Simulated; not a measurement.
# Se4GeHgCu2S, a composed functional: a self-consistent calculation at fixed positions

Program: an electronic-structure code (development build), plane waves with its own PAW datasets. The cell is a crystal's, with a point defect. It was generated, and needn't be a real material.

## Input

Lengths are in Å, energies in eV and positions fractional. Keys for the starting density, mixing and convergence are left out.

```yaml
crystal:
  lattice:
    - [0.015344, 6.030465, -0.011938]
    - [6.021935, 0.015344, -0.02867]
    - [3.04618, 3.034372, -5.888124]
  atoms:
    - { symbol: Se, position: [0.442864, 0.424596, 0.717063] }
    - { symbol: Se, position: [0.576712, 0.146602, 0.264302] }
    - { symbol: Se, position: [0.878729, 0.911063, 0.677724] }
    - { symbol: Se, position: [0.153128, 0.583336, 0.22136] }
    - { symbol: Ge, position: [0.477799, 0.485865, 0.983611] }
    - { symbol: Hg, position: [0.006247, 0.007762, 0.99348] }
    - { symbol: Cu, position: [0.772029, 0.239482, 0.505182] }
    - { symbol: Cu, position: [0.252663, 0.71462, 0.499998] }
    - { symbol: S, position: [0.439737, 0.812624, 0.729843] }
kpoints:
  mp_grid: { grid: [4, 4, 3], shift: [0.0, 0.0, 0.5] }
magnetization:
  spin_polarized: false
scf:
  occupations: { method: methfessel_paxton, width: 0.1292 }
  lower_state_search: "off"
hamiltonian:
  pseudopotentials: { kind: paw }
  xc: { exchange: r2scan, correlation: pbesol }
total_charge: -1
basis:
  ecutwfc: 500
```

## Result

- Free energy: -54255.1167 eV per cell, -6028.3463 eV per atom (its zero depends on the PAW datasets)
- Energy extrapolated to zero smearing: -54255.1150 eV per cell
- Valence electrons: 143
- k-points at the start of the run: 26
- Spin: not polarised

Electrons near each atom are the smooth valence density's integral over a sphere (radii in Å: Se 1.40, Ge 1.40, Hg 1.40, Cu 1.40, S 1.32). The spheres may overlap, only waves up to 11 Å⁻¹ are summed, and the values aren't ionic charges.

| Atom | Electrons |
|---|---|
| Se 1 | 15.35 |
| Se 2 | 15.06 |
| Se 3 | 15.27 |
| Se 4 | 15.23 |
| Ge 5 | 13.51 |
| Hg 6 | 18.52 |
| Cu 7 | 18.78 |
| Cu 8 | 18.34 |
| S 9 | 5.62 |

Long-wave Fourier components of the smooth valence density, as its integral over the cell times exp(-iG·r), in electrons:

| h k l | d, Å | Re | Im |
|---|---|---|---|
| 0 0 1 | 5.868 | -13.9 | 5.87 |
| 0 1 1 | 5.378 | -6.36 | 1.58 |
| 1 0 1 | 5.372 | -3.09 | -11.7 |
| 1 0 0 | 5.355 | -4.45 | -4.47 |
| 0 1 0 | 5.337 | -0.10 | -1.12 |
| 1 1 1 | 4.272 | -0.65 | 10.1 |
| 1 -1 0 | 4.250 | -6.01 | 11.9 |
| 1 1 2 | 3.469 | 61.4 | -34.8 |
| 1 -1 -1 | 3.449 | 49.2 | -47.9 |
| 1 1 0 | 3.438 | 62.1 | 43.4 |
| 1 -1 1 | 3.436 | 42.6 | 36.1 |
| 0 1 2 | 3.295 | 12.3 | 0.03 |
| 1 0 2 | 3.288 | 18.3 | -5.34 |
| 1 0 -1 | 3.276 | 8.98 | -3.86 |

This state isn't known to be the ground state.
